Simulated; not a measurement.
# I4Pt2Ag2, r2SCAN: a self-consistent calculation at fixed positions

Program: an electronic-structure code (development build), plane waves with its own PAW datasets. The cell is a known structure type with other elements put in, at an estimated volume. It was generated, and needn't be a real material.

## Input

Lengths are in Å, energies in eV and positions fractional. Keys for the starting density, mixing and convergence are left out.

```yaml
crystal:
  lattice:
    - [-3.986564, 3.986564, 3.66152]
    - [3.986564, -3.986564, 3.66152]
    - [3.986564, 3.986564, -3.66152]
  atoms:
    - { symbol: I, position: [0.682, 0.182, 0.864] }
    - { symbol: I, position: [0.182, 0.318, 0.5] }
    - { symbol: I, position: [0.318, 0.818, 0.136] }
    - { symbol: I, position: [0.818, 0.682, 0.5] }
    - { symbol: Pt, position: [0.25, 0.25, 0.0] }
    - { symbol: Pt, position: [0.75, 0.75, 0.0] }
    - { symbol: Ag, position: [0.25, 0.75, 0.5] }
    - { symbol: Ag, position: [0.75, 0.25, 0.5] }
kpoints:
  mp_grid: { grid: [4, 4, 3], shift: [0.5, 0.5, 0.5] }
magnetization:
  spin_polarized: false
scf:
  occupations: { method: fermi_dirac }
  lower_state_search: "off"
hamiltonian:
  pseudopotentials: { kind: paw }
  xc: r2scan
basis:
  ecutwfc: 500
```

## Result

- Free energy: -70388.6397 eV per cell, -8798.5800 eV per atom (its zero depends on the PAW datasets)
- Energy extrapolated to zero smearing: -70388.5031 eV per cell
- Valence electrons: 142
- k-points at the start of the run: 16
- Spin: not polarised

Electrons near each atom are the smooth valence density's integral over a sphere (radii in Å: I 1.40, Pt 1.40, Ag 1.40). The spheres may overlap, only waves up to 11 Å⁻¹ are summed, and the values aren't ionic charges.

| Atom | Electrons |
|---|---|
| I 1 | 15.05 |
| I 2 | 15.05 |
| I 3 | 15.05 |
| I 4 | 15.05 |
| Pt 5 | 16.50 |
| Pt 6 | 16.50 |
| Ag 7 | 18.08 |
| Ag 8 | 18.08 |

Long-wave Fourier components of the smooth valence density, as its integral over the cell times exp(-iG·r), in electrons:

| h k l | d, Å | Re | Im |
|---|---|---|---|
| 0 0 1 | 5.638 | -12.4 | 0.00 |
| 1 -1 0 | 5.638 | -12.4 | 0.00 |
| 1 -1 1 | 3.987 | 24.0 | 0.00 |
| 1 -1 -1 | 3.987 | 24.0 | 0.00 |
| 1 1 -1 | 3.662 | -7.09 | 0.00 |
| 1 0 -2 | 3.206 | 29.2 | 0.00 |
| 0 1 1 | 3.206 | 29.2 | 0.00 |
| 0 1 -2 | 3.206 | -29.2 | 0.00 |
| 1 0 1 | 3.206 | -29.2 | 0.00 |
| 1 -2 0 | 3.206 | -29.2 | 0.00 |
| 1 -2 1 | 3.206 | 29.2 | 0.00 |
| 2 -1 0 | 3.206 | 29.2 | 0.00 |
| 2 -1 -1 | 3.206 | -29.2 | 0.00 |
| 1 1 0 | 3.071 | -3.60 | 0.00 |

This state isn't known to be the ground state.
